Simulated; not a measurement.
# N8Mo8, PBE: a self-consistent calculation at fixed positions

Program: an electronic-structure code (development build), plane waves with its own PAW datasets. The cell is strained, with displaced atoms. It was generated, and needn't be a real material.

## Input

Lengths are in Å, energies in eV and positions fractional. Keys for the starting density, mixing and convergence are left out.

```yaml
crystal:
  lattice:
    - [2.868305, 4.821834, 0.071728]
    - [-5.555858, -0.104363, 0.054703]
    - [-0.05358, 0.112059, 5.47195]
  atoms:
    - { symbol: "N", position: [0.669503, 0.339051, 0.78901] }
    - { symbol: "N", position: [0.329556, 0.651511, 0.348753] }
    - { symbol: Mo, position: [0.991308, 0.984878, 0.547756] }
    - { symbol: Mo, position: [0.003329, 0.980992, 0.05566] }
    - { symbol: Mo, position: [0.53103, 0.017698, 0.558616] }
    - { symbol: Mo, position: [0.483552, 0.490323, 0.05202] }
    - { symbol: Mo, position: [0.988363, 0.49439, 0.554554] }
    - { symbol: Mo, position: [0.484809, 0.963136, 0.069238] }
    - { symbol: Mo, position: [0.517403, 0.482564, 0.547591] }
    - { symbol: Mo, position: [0.03467, 0.523985, 0.074793] }
    - { symbol: "N", position: [0.847188, 0.671645, 0.296108] }
    - { symbol: "N", position: [0.15985, 0.834125, 0.800463] }
    - { symbol: "N", position: [0.323833, 0.147923, 0.297449] }
    - { symbol: "N", position: [0.16871, 0.318133, 0.801214] }
    - { symbol: "N", position: [0.839858, 0.162543, 0.306689] }
    - { symbol: "N", position: [0.64701, 0.824891, 0.786455] }
kpoints:
  mp_grid: { grid: [4, 4, 4], shift: [0.5, 0.5, 0.5] }
magnetization:
  spin_polarized: false
scf:
  occupations: { method: fermi_dirac }
  lower_state_search: "off"
hamiltonian:
  pseudopotentials: { kind: paw }
  xc: pbe
basis:
  ecutwfc: 420
```

## Result

- Free energy: -42721.9521 eV per cell, -2670.1220 eV per atom (its zero depends on the PAW datasets)
- Energy extrapolated to zero smearing: -42721.8556 eV per cell
- Valence electrons: 152
- k-points at the start of the run: 32
- Spin: not polarised

Electrons near each atom are the smooth valence density's integral over a sphere (radii in Å: N 1.02, Mo 1.40). The spheres may overlap, only waves up to 11 Å⁻¹ are summed, and the values aren't ionic charges.

| Atom | Electrons |
|---|---|
| N 1 | 5.27 |
| N 2 | 5.31 |
| Mo 3 | 13.75 |
| Mo 4 | 13.79 |
| Mo 5 | 13.90 |
| Mo 6 | 13.53 |
| Mo 7 | 13.92 |
| Mo 8 | 13.54 |
| Mo 9 | 13.84 |
| Mo 10 | 13.67 |
| N 11 | 5.36 |
| N 12 | 5.22 |
| N 13 | 5.25 |
| N 14 | 5.16 |
| N 15 | 5.26 |
| N 16 | 5.24 |

Long-wave Fourier components of the smooth valence density, as the integral over the cell of the density times exp(-iG·r), in electrons:

| h k l | d, Å | Re | Im |
|---|---|---|---|
| 0 0 1 | 5.468 | -2.97 | -2.09 |
| 1 -1 0 | 4.879 | 0.26 | -1.37 |
| 1 0 0 | 4.764 | 0.58 | -0.70 |
| 0 1 0 | 4.719 | 0.05 | 3.19 |
| 1 0 1 | 3.669 | -3.10 | -9.02 |
| 1 -1 1 | 3.646 | 2.09 | 2.31 |
| 0 1 1 | 3.642 | 2.52 | 4.23 |
| 1 -1 -1 | 3.635 | 0.59 | 0.58 |
| 1 0 -1 | 3.520 | 2.81 | -5.25 |
| 0 1 -1 | 3.506 | -1.56 | 4.30 |
| 2 -1 0 | 2.804 | 0.48 | -2.42 |
| 1 -2 0 | 2.776 | 0.56 | 2.61 |
| 0 0 2 | 2.734 | 22.6 | -21.8 |
| 1 1 0 | 2.712 | 1.13 | 3.78 |

This state isn't known to be the ground state.
